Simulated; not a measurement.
# Sn3Rh3Ho3, r2SCAN: a self-consistent calculation at fixed positions

Program: an electronic-structure code (development build), plane waves with its own PAW datasets. The cell is strained, with displaced atoms. It was generated, and needn't be a real material.

## Input

Lengths are in Å, energies in eV and positions fractional. Keys for the starting density, mixing and convergence are left out.

```yaml
crystal:
  lattice:
    - [3.611931, 6.271894, -0.032554]
    - [-3.84009, 6.403622, 0.045764]
    - [-0.039144, 0.003812, 3.65792]
  atoms:
    - { symbol: Sn, position: [0.743484, 0.243244, 0.499189], spin: 0.0 }
    - { symbol: Sn, position: [0.246922, 0.008662, 0.490767], spin: 0.0 }
    - { symbol: Sn, position: [0.984106, 0.714661, 0.486289], spin: 0.0 }
    - { symbol: Rh, position: [0.995859, 0.013713, 0.971853], spin: 1.0 }
    - { symbol: Ho, position: [0.427124, 0.593243, 0.999188], spin: 4.0 }
    - { symbol: Ho, position: [0.597646, 0.992711, 0.97895], spin: 4.0 }
    - { symbol: Ho, position: [0.005638, 0.379073, 0.966653], spin: 4.0 }
    - { symbol: Rh, position: [0.355131, 0.340417, 0.480336], spin: 1.0 }
    - { symbol: Rh, position: [0.664049, 0.66011, 0.492881], spin: 1.0 }
kpoints:
  mp_grid: { grid: [3, 3, 5], shift: [0.5, 0.5, 0.5] }
magnetization:
  spin_polarized: true
scf:
  occupations: { method: methfessel_paxton, width: 0.2803 }
hamiltonian:
  pseudopotentials: { kind: paw }
  xc: r2scan
basis:
  ecutwfc: 500
```

## Result

- Free energy: -71364.6235 eV per cell, -7929.4026 eV per atom (its zero depends on the PAW datasets)
- Energy extrapolated to zero smearing: -71364.6234 eV per cell
- Valence electrons: 156
- k-points at the start of the run: 23
- Spin: collinear
- Total spin moment of the cell: about 12.1 μB

Electrons near each atom are the smooth valence density's integral over a sphere (radii in Å: Sn 1.40, Rh 1.40, Ho 1.40). The spheres may overlap, only waves up to 11 Å⁻¹ are summed, and the values aren't ionic charges. The spin moments are the program's own, from other spheres that don't overlap.

| Atom | Electrons | Spin moment, μB |
|---|---|---|
| Sn 1 | 12.69 | 0.00 |
| Sn 2 | 12.59 | 0.00 |
| Sn 3 | 12.49 | 0.00 |
| Rh 4 | 16.69 | 0.01 |
| Ho 5 | 18.98 | 3.97 |
| Ho 6 | 18.93 | 3.98 |
| Ho 7 | 18.97 | 3.97 |
| Rh 8 | 16.47 | 0.01 |
| Rh 9 | 16.57 | -0.01 |

Long-wave Fourier components of the smooth valence density, as its integral over the cell times exp(-iG·r), in electrons:

| h k l | d, Å | Re | Im |
|---|---|---|---|
| 0 1 0 | 6.522 | -1.63 | -3.95 |
| 1 1 0 | 6.335 | -0.08 | -4.47 |
| 1 0 0 | 6.322 | -3.47 | 4.47 |
| 1 2 0 | 3.731 | 5.77 | 5.36 |
| 1 -1 0 | 3.724 | 12.3 | 14.4 |
| 0 0 1 | 3.657 | 3.92 | 3.94 |
| 2 1 0 | 3.619 | 1.73 | -13.7 |
| 0 2 0 | 3.261 | 14.0 | -5.08 |
| 0 1 1 | 3.217 | 10.5 | 0.96 |
| 1 0 -1 | 3.190 | 7.46 | -3.82 |
| 1 1 1 | 3.169 | 8.54 | -5.56 |
| 2 2 0 | 3.167 | 9.76 | -4.88 |
| 1 1 -1 | 3.165 | 4.26 | -4.04 |
| 0 1 -1 | 3.164 | 6.49 | -3.75 |

This state isn't known to be the ground state. An open f shell has many self-consistent states, and a run often ends in a higher one.
